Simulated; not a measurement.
# Si2Mn2Tb, PBE: a self-consistent calculation at fixed positions

Program: an electronic-structure code (development build), plane waves with its own PAW datasets. The cell is strained, with displaced atoms. It was generated, and needn't be a real material.

## Input

Lengths are in Å, energies in eV and positions fractional. Keys for the starting density, mixing and convergence are left out.

```yaml
crystal:
  lattice:
    - [-0.023793, 3.935483, -0.050564]
    - [3.835461, -0.023793, -0.013342]
    - [1.923604, 2.023187, -5.199325]
  atoms:
    - { symbol: Si, position: [0.374754, 0.367073, 0.262745] }
    - { symbol: Si, position: [0.612378, 0.634897, 0.746335] }
    - { symbol: Mn, position: [0.740217, 0.249674, 0.508987] }
    - { symbol: Mn, position: [0.259749, 0.750931, 0.501748] }
    - { symbol: Tb, position: [0.011392, 0.973152, 0.999971] }
kpoints:
  mp_grid: { grid: [5, 5, 4], shift: [0.0, 0.0, 0.5] }
magnetization:
  spin_polarized: false
scf:
  occupations: { method: fermi_dirac }
  lower_state_search: "off"
hamiltonian:
  pseudopotentials: { kind: paw }
  xc: pbe
basis:
  ecutwfc: 420
```

## Result

- Free energy: -19010.2684 eV per cell, -3802.0537 eV per atom (its zero depends on the PAW datasets)
- Energy extrapolated to zero smearing: -19009.7851 eV per cell
- Valence electrons: 57
- k-points at the start of the run: 50
- Spin: not polarised

Electrons near each atom are the smooth valence density's integral over a sphere (radii in Å: Si 1.40, Mn 1.40, Tb 1.40). The spheres may overlap, only waves up to 11 Å⁻¹ are summed, and the values aren't ionic charges.

| Atom | Electrons |
|---|---|
| Si 1 | 3.87 |
| Si 2 | 3.91 |
| Mn 3 | 15.00 |
| Mn 4 | 15.00 |
| Tb 5 | 16.91 |

Long-wave Fourier components of the smooth valence density, as its integral over the cell times exp(-iG·r), in electrons:

| h k l | d, Å | Re | Im |
|---|---|---|---|
| 0 0 1 | 5.166 | -10.9 | 0.90 |
| 1 0 1 | 3.709 | 12.1 | -1.03 |
| 1 0 0 | 3.645 | 9.30 | -1.07 |
| 0 1 1 | 3.604 | 11.1 | 2.31 |
| 0 1 0 | 3.587 | 10.9 | 2.25 |
| 1 -1 0 | 2.763 | -7.48 | -2.54 |
| 1 1 1 | 2.729 | -7.23 | 1.76 |
| 1 0 2 | 2.625 | 11.2 | -0.73 |
| 0 0 2 | 2.583 | 27.5 | -1.18 |
| 0 1 2 | 2.572 | 10.2 | 1.71 |
| 1 0 -1 | 2.559 | 12.6 | -0.60 |
| 0 1 -1 | 2.553 | 10.5 | 1.71 |
| 1 -1 1 | 2.450 | 27.2 | -2.88 |
| 1 1 2 | 2.437 | 27.3 | -0.30 |

This state isn't known to be the ground state.
